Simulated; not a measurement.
# IBrH, Hartree-Fock: a self-consistent calculation at fixed positions

Program: an electronic-structure code (development build), plane waves with its own PAW datasets. The system is an isolated atom, molecule or cluster in a periodic box.

## Input

Lengths are in Å, energies in eV and positions fractional. Keys for the starting density, mixing and convergence are left out.

```yaml
crystal:
  lattice:
    - [11.770306, 0.0, 0.0]
    - [0.0, 13.068782, 0.0]
    - [0.0, 0.0, 14.664005]
  atoms:
    - { symbol: I, position: [0.500998315, 0.520150408, 0.4814583] }
    - { symbol: Br, position: [0.526046658, 0.426862715, 0.619573524] }
    - { symbol: H, position: [0.473953342, 0.573137285, 0.380426476] }
kpoints:
  mp_grid: { grid: [1, 1, 1], shift: [0, 0, 0] }
magnetization:
  spin_polarized: true
scf:
  occupations: { method: fermi_dirac }
hamiltonian:
  pseudopotentials: { kind: paw }
  xc: hf
basis:
  ecutwfc: 420
```

## Result

- Free energy: -10207.4775 eV per cell, -3402.4925 eV per atom (its zero depends on the PAW datasets)
- Energy extrapolated to zero smearing: -10207.4775 eV per cell
- Valence electrons: 25
- k-points at the start of the run: 1
- Spin: collinear
- Total spin moment of the cell: about 1.0 μB

Electrons near each atom are the smooth valence density's integral over a sphere (radii in Å: I 1.40, Br 1.40, H 0.66). The spheres may overlap, only waves up to 11 Å⁻¹ are summed, and the values aren't ionic charges. The spin moments are the program's own, from other spheres that don't overlap.

| Atom | Electrons | Spin moment, μB |
|---|---|---|
| I 1 | 15.22 | 0.01 |
| Br 2 | 6.08 | 0.38 |
| H 3 | 0.62 | 0.28 |

Long-wave Fourier components of the smooth valence density, as its integral over the cell times exp(-iG·r), in electrons:

| h k l | d, Å | Re | Im |
|---|---|---|---|
| 0 0 1 | 14.664 | -22.1 | 2.09 |
| 0 1 0 | 13.069 | -23.1 | -0.49 |
| 1 0 0 | 11.770 | -23.7 | 1.04 |
| 0 1 1 | 9.757 | 23.0 | -1.76 |
| 0 1 -1 | 9.757 | 18.2 | 1.35 |
| 1 0 1 | 9.179 | 20.3 | -2.62 |
| 1 0 -1 | 9.179 | 21.8 | 1.09 |
| 1 1 0 | 8.746 | 22.5 | -0.52 |
| 1 -1 0 | 8.746 | 21.5 | -1.27 |
| 1 1 1 | 7.511 | -21.6 | 2.55 |
| 1 1 -1 | 7.511 | -18.4 | -0.69 |
| 1 -1 1 | 7.511 | -16.4 | 1.51 |
| 1 -1 -1 | 7.511 | -22.2 | -0.72 |
| 0 0 2 | 7.332 | 15.4 | -1.64 |

This state isn't known to be the ground state.
